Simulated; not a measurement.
# N8Er8, PBE: a self-consistent calculation at fixed positions

Program: an electronic-structure code (development build), plane waves with its own PAW datasets. The cell is strained, with displaced atoms. It was generated, and needn't be a real material.

## Input

Lengths are in Å, energies in eV and positions fractional. Keys for the starting density, mixing and convergence are left out.

```yaml
crystal:
  lattice:
    - [-0.001816, 4.818458, 4.773401]
    - [7.162452, 0.019364, 2.364612]
    - [4.800196, 0.029692, -4.804909]
  atoms:
    - { symbol: "N", position: [0.470729, 0.276719, 0.106568] }
    - { symbol: "N", position: [0.003368, 0.215958, 0.155977] }
    - { symbol: "N", position: [0.522272, 0.251367, 0.640558] }
    - { symbol: "N", position: [0.486206, 0.749026, 0.352623] }
    - { symbol: "N", position: [0.995419, 0.258122, 0.611177] }
    - { symbol: "N", position: [0.026125, 0.724317, 0.398827] }
    - { symbol: "N", position: [0.49503, 0.75494, 0.862547] }
    - { symbol: "N", position: [0.00641, 0.757818, 0.90282] }
    - { symbol: Er, position: [0.995283, 0.013838, 0.963639] }
    - { symbol: Er, position: [0.505026, 0.999733, 0.006266] }
    - { symbol: Er, position: [0.009601, 0.984434, 0.521623] }
    - { symbol: Er, position: [0.970715, 0.516441, 0.238073] }
    - { symbol: Er, position: [0.514145, 0.988224, 0.522189] }
    - { symbol: Er, position: [0.499696, 0.490752, 0.269756] }
    - { symbol: Er, position: [0.975396, 0.524058, 0.728233] }
    - { symbol: Er, position: [0.497458, 0.499571, 0.730997] }
kpoints:
  mp_grid: { grid: [4, 3, 4], shift: [0.5, 0.0, 0.0] }
magnetization:
  spin_polarized: false
scf:
  occupations: { method: fermi_dirac }
  lower_state_search: "off"
hamiltonian:
  pseudopotentials: { kind: paw }
  xc: pbe
basis:
  ecutwfc: 420
```

## Result

- Free energy: -99779.8668 eV per cell, -6236.2417 eV per atom (its zero depends on the PAW datasets)
- Energy extrapolated to zero smearing: -99778.0666 eV per cell
- Valence electrons: 216
- k-points at the start of the run: 24
- Spin: not polarised

Electrons near each atom are the smooth valence density's integral over a sphere (radii in Å: N 1.02, Er 1.40). The spheres may overlap, only waves up to 11 Å⁻¹ are summed, and the values aren't ionic charges.

| Atom | Electrons |
|---|---|
| N 1 | 4.75 |
| N 2 | 4.74 |
| N 3 | 4.88 |
| N 4 | 4.87 |
| N 5 | 4.86 |
| N 6 | 4.83 |
| N 7 | 4.84 |
| N 8 | 4.89 |
| Er 9 | 20.38 |
| Er 10 | 20.15 |
| Er 11 | 20.22 |
| Er 12 | 20.25 |
| Er 13 | 20.19 |
| Er 14 | 20.32 |
| Er 15 | 20.19 |
| Er 16 | 20.27 |

Long-wave Fourier components of the smooth valence density, as its integral over the cell times exp(-iG·r), in electrons:

| h k l | d, Å | Re | Im |
|---|---|---|---|
| 0 1 1 | 5.798 | 5.00 | 5.00 |
| 1 0 -1 | 5.777 | 2.31 | -3.63 |
| 1 1 0 | 5.530 | 2.28 | 0.40 |
| 0 1 0 | 5.524 | -0.34 | 5.40 |
| 1 0 0 | 4.831 | -0.41 | 5.87 |
| 0 0 1 | 4.433 | -5.52 | 7.66 |
| 1 -1 -1 | 4.396 | -0.56 | -1.84 |
| 1 1 -1 | 3.682 | -1.44 | -4.24 |
| 0 2 1 | 3.673 | -3.55 | 0.14 |
| 1 -1 -2 | 3.396 | -0.16 | -4.75 |
| 1 2 0 | 3.369 | -0.03 | -7.70 |
| 1 1 1 | 3.271 | -4.77 | 3.68 |
| 2 0 -1 | 3.249 | -6.39 | -0.96 |
| 1 2 1 | 3.246 | 3.18 | 1.72 |

This state isn't known to be the ground state.
